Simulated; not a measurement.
# LaS, PBE: a self-consistent calculation at fixed positions

Program: an electronic-structure code (development build), plane waves with its own PAW datasets. The cell is a known structure type with other elements put in, at an estimated volume. It was generated, and needn't be a real material.

## Input

Lengths are in Å, energies in eV and positions fractional. Keys for the starting density, mixing and convergence are left out.

```yaml
crystal:
  lattice:
    - [0.0, 2.911446, 2.911446]
    - [2.911446, 0.0, 2.911446]
    - [2.911446, 2.911446, 0.0]
  atoms:
    - { symbol: La, position: [0.0, 0.0, 0.0] }
    - { symbol: S, position: [0.5, 0.5, 0.5] }
kpoints:
  mp_grid: { grid: [5, 5, 5], shift: [0.0, 0.0, 0.0] }
magnetization:
  spin_polarized: false
scf:
  occupations: { method: gaussian, width: 0.2832 }
  lower_state_search: "off"
hamiltonian:
  pseudopotentials: { kind: paw }
  xc: pbe
basis:
  ecutwfc: 420
```

## Result

- Free energy: -7156.5265 eV per cell, -3578.2633 eV per atom (its zero depends on the PAW datasets)
- Energy extrapolated to zero smearing: -7156.5054 eV per cell
- Valence electrons: 17
- k-points at the start of the run: 10
- Spin: not polarised

Electrons near each atom are the smooth valence density's integral over a sphere (radii in Å: La 1.40, S 1.32). The spheres may overlap, only waves up to 11 Å⁻¹ are summed, and the values aren't ionic charges.

| Atom | Electrons |
|---|---|
| La 1 | 8.27 |
| S 2 | 5.46 |

Long-wave Fourier components of the smooth valence density, as its integral over the cell times exp(-iG·r), in electrons:

| h k l | d, Å | Re | Im |
|---|---|---|---|
| 0 0 1 | 3.362 | 1.61 | 0.00 |
| 0 1 0 | 3.362 | 1.61 | 0.00 |
| 1 0 0 | 3.362 | 1.61 | 0.00 |
| 1 1 1 | 3.362 | 1.61 | 0.00 |
| 0 1 1 | 2.911 | 6.33 | 0.00 |
| 1 0 1 | 2.911 | 6.33 | 0.00 |
| 1 1 0 | 2.911 | 6.33 | 0.00 |
| 0 1 -1 | 2.059 | 2.50 | 0.00 |
| 1 0 -1 | 2.059 | 2.50 | 0.00 |
| 1 1 2 | 2.059 | 2.50 | 0.00 |
| 1 -1 0 | 2.059 | 2.50 | 0.00 |
| 1 2 1 | 2.059 | 2.50 | 0.00 |
| 2 1 1 | 2.059 | 2.50 | 0.00 |
| 0 1 2 | 1.756 | 0.45 | 0.00 |

This state isn't known to be the ground state.
